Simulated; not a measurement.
# CdBr4, HSE06: a self-consistent calculation at fixed positions

Program: an electronic-structure code (development build), plane waves with its own PAW datasets. The system is an isolated atom, molecule or cluster in a periodic box.

## Input

Lengths are in Å, energies in eV and positions fractional. Keys for the starting density, mixing and convergence are left out.

```yaml
crystal:
  lattice:
    - [14.093935, 0.0, 0.0]
    - [0.0, 14.093935, 0.0]
    - [0.0, 0.0, 14.093935]
  atoms:
    - { symbol: Cd, position: [0.5, 0.5, 0.5] }
    - { symbol: Br, position: [0.603979097, 0.603979097, 0.603979097] }
    - { symbol: Br, position: [0.603979097, 0.396020903, 0.396020903] }
    - { symbol: Br, position: [0.396020903, 0.603979097, 0.396020903] }
    - { symbol: Br, position: [0.396020903, 0.396020903, 0.603979097] }
kpoints:
  mp_grid: { grid: [1, 1, 1], shift: [0, 0, 0] }
magnetization:
  spin_polarized: false
scf:
  occupations: { method: gaussian, width: 0.0279 }
hamiltonian:
  pseudopotentials: { kind: paw }
  xc: hse06
basis:
  ecutwfc: 420
```

## Result

- Free energy: -19397.2784 eV per cell, -3879.4557 eV per atom (its zero depends on the PAW datasets)
- Valence electrons: 48
- Spin: not polarised

Electrons near each atom are the smooth valence density's integral over a sphere (radii in Å: Cd 1.40, Br 1.40). The spheres may overlap, only waves up to 11 Å⁻¹ are summed, and the values aren't ionic charges.

| Atom | Electrons |
|---|---|
| Cd 1 | 18.76 |
| Br 2 | 5.93 |
| Br 3 | 5.93 |
| Br 4 | 5.93 |
| Br 5 | 5.93 |

Long-wave Fourier components of the smooth valence density, as its integral over the cell times exp(-iG·r), in electrons:

| h k l | d, Å | Re | Im |
|---|---|---|---|
| 0 0 1 | 14.094 | -40.9 | 0.00 |
| 0 1 0 | 14.094 | -40.9 | 0.00 |
| 1 0 0 | 14.094 | -40.8 | 0.00 |
| 0 1 1 | 9.966 | 35.3 | 0.00 |
| 0 1 -1 | 9.966 | 35.3 | 0.00 |
| 1 0 1 | 9.966 | 35.3 | 0.00 |
| 1 0 -1 | 9.966 | 35.3 | 0.00 |
| 1 1 0 | 9.966 | 35.3 | 0.00 |
| 1 -1 0 | 9.966 | 35.3 | 0.00 |
| 1 1 1 | 8.137 | -31.0 | -5.52 |
| 1 1 -1 | 8.137 | -31.0 | 5.52 |
| 1 -1 1 | 8.137 | -31.0 | 5.52 |
| 1 -1 -1 | 8.137 | -31.0 | -5.52 |
| 0 0 2 | 7.047 | 24.5 | 0.00 |

This state isn't known to be the ground state.
